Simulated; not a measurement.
# NbCrF6, PBE +U: a self-consistent calculation at fixed positions

Program: an electronic-structure code (development build), plane waves with its own PAW datasets. The cell is strained, with displaced atoms. It was generated, and needn't be a real material.

## Input

Lengths are in Å, energies in eV and positions fractional. Keys for the starting density, mixing and convergence are left out.

```yaml
crystal:
  lattice:
    - [0.017347, 5.581418, -0.010023]
    - [5.573843, 0.017347, 0.022704]
    - [2.778275, 2.807028, -4.274015]
  atoms:
    - { symbol: Nb, position: [0.012254, 0.001748, 0.998524], spin: 1.0 }
    - { symbol: Cr, position: [0.490507, 0.48594, 0.012568], spin: -3.0 }
    - { symbol: F, position: [0.249974, 0.233267, 0.003063], spin: 0.0 }
    - { symbol: F, position: [0.251799, 0.76227, 0.989881], spin: 0.0 }
    - { symbol: F, position: [0.762028, 0.756672, 0.999516], spin: 0.0 }
    - { symbol: F, position: [0.752589, 0.243228, 0.99942], spin: 0.0 }
    - { symbol: F, position: [0.206418, 0.198617, 0.575401], spin: 0.0 }
    - { symbol: F, position: [0.787803, 0.787393, 0.431753], spin: 0.0 }
kpoints:
  mp_grid: { grid: [4, 4, 4], shift: [0.5, 0.5, 0.0] }
magnetization:
  spin_polarized: true
scf:
  occupations: { method: fermi_dirac }
hamiltonian:
  pseudopotentials: { kind: paw }
  xc: pbe
  hubbard:
    projectors: atomic
    sites:
      - { species: Cr, l: d, u_eff: 6.15 }
      - { species: Nb, l: d, u_eff: 3.08 }
basis:
  ecutwfc: 420
```

## Result

- Free energy: -12778.4552 eV per cell, -1597.3069 eV per atom (its zero depends on the PAW datasets)
- Energy extrapolated to zero smearing: -12778.4377 eV per cell
- Valence electrons: 69
- k-points at the start of the run: 32
- Spin: collinear
- Total spin moment of the cell: about -3.1 μB

Electrons near each atom are the smooth valence density's integral over a sphere (radii in Å: Nb 1.40, Cr 1.40, F 0.96). The spheres may overlap, only waves up to 11 Å⁻¹ are summed, and the values aren't ionic charges. The spin moments are the program's own, from other spheres that don't overlap.

| Atom | Electrons | Spin moment, μB |
|---|---|---|
| Nb 1 | 12.72 | 0.38 |
| Cr 2 | 13.13 | -3.16 |
| F 3 | 6.83 | 0.04 |
| F 4 | 6.82 | 0.04 |
| F 5 | 6.78 | 0.03 |
| F 6 | 6.79 | 0.03 |
| F 7 | 6.81 | -0.02 |
| F 8 | 6.78 | -0.02 |

Long-wave Fourier components of the smooth valence density, as its integral over the cell times exp(-iG·r), in electrons:

| h k l | d, Å | Re | Im |
|---|---|---|---|
| 0 1 0 | 4.688 | 3.24 | -0.90 |
| 1 0 1 | 4.683 | 1.19 | -0.39 |
| 1 0 0 | 4.668 | 1.70 | -1.27 |
| 0 1 1 | 4.654 | 1.33 | -0.06 |
| 0 0 1 | 4.280 | 33.6 | -0.21 |
| 1 1 1 | 3.956 | 31.2 | 0.78 |
| 1 -1 0 | 3.932 | 31.1 | -2.07 |
| 1 1 0 | 2.910 | 6.21 | -0.06 |
| 1 -1 1 | 2.908 | 5.93 | -2.13 |
| 1 1 2 | 2.901 | 5.54 | -0.08 |
| 1 -1 -1 | 2.884 | 5.67 | -0.33 |
| 2 0 1 | 2.791 | 4.49 | 0.43 |
| 0 2 1 | 2.787 | 4.53 | 0.92 |
| 0 1 -1 | 2.548 | -7.50 | -1.97 |

This state isn't known to be the ground state.
